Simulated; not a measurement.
# B2, r2SCAN50: a self-consistent calculation at fixed positions

Program: an electronic-structure code (development build), plane waves with its own PAW datasets. The system is an isolated atom, molecule or cluster in a periodic box.

## Input

Lengths are in Å, energies in eV and positions fractional. Keys for the starting density, mixing and convergence are left out.

```yaml
crystal:
  lattice:
    - [11.140635, 0.0, 0.0]
    - [0.0, 11.140635, 0.0]
    - [0.0, 0.0, 11.140635]
  atoms:
    - { symbol: B, position: [0.5, 0.5, 0.433078014], spin: 1.0 }
    - { symbol: B, position: [0.5, 0.5, 0.566921986], spin: 1.0 }
kpoints:
  mp_grid: { grid: [1, 1, 1], shift: [0, 0, 0] }
magnetization:
  spin_polarized: true
scf:
  occupations: { method: fermi_dirac }
hamiltonian:
  pseudopotentials: { kind: paw }
  xc: r2scan50
basis:
  ecutwfc: 500
```

## Result

- Free energy: -304.2019 eV per cell, -152.1010 eV per atom (its zero depends on the PAW datasets)
- Valence electrons: 6
- k-points at the start of the run: 1
- Spin: collinear
- Total spin moment of the cell: about 4.0 μB

Electrons near each atom are the smooth valence density's integral over a sphere (radii in Å: B 1.15). The spheres may overlap, only waves up to 11 Å⁻¹ are summed, and the values aren't ionic charges. The spin moments are the program's own, from other spheres that don't overlap.

| Atom | Electrons | Spin moment, μB |
|---|---|---|
| B 1 | 2.55 | 0.46 |
| B 2 | 2.55 | 0.46 |

Long-wave Fourier components of the smooth valence density, as its integral over the cell times exp(-iG·r), in electrons:

| h k l | d, Å | Re | Im |
|---|---|---|---|
| 0 0 1 | 11.141 | -5.13 | 0.00 |
| 0 1 0 | 11.141 | -5.61 | 0.00 |
| 1 0 0 | 11.141 | -5.61 | 0.00 |
| 0 1 1 | 7.878 | 4.80 | 0.00 |
| 0 1 -1 | 7.878 | 4.80 | 0.00 |
| 1 0 1 | 7.878 | 4.80 | 0.00 |
| 1 0 -1 | 7.878 | 4.80 | 0.00 |
| 1 1 0 | 7.878 | 5.25 | 0.00 |
| 1 -1 0 | 7.878 | 5.25 | 0.00 |
| 1 1 1 | 6.432 | -4.50 | 0.00 |
| 1 1 -1 | 6.432 | -4.50 | 0.00 |
| 1 -1 1 | 6.432 | -4.50 | 0.00 |
| 1 -1 -1 | 6.432 | -4.50 | 0.00 |
| 0 0 2 | 5.570 | 3.15 | 0.00 |

This state isn't known to be the ground state.
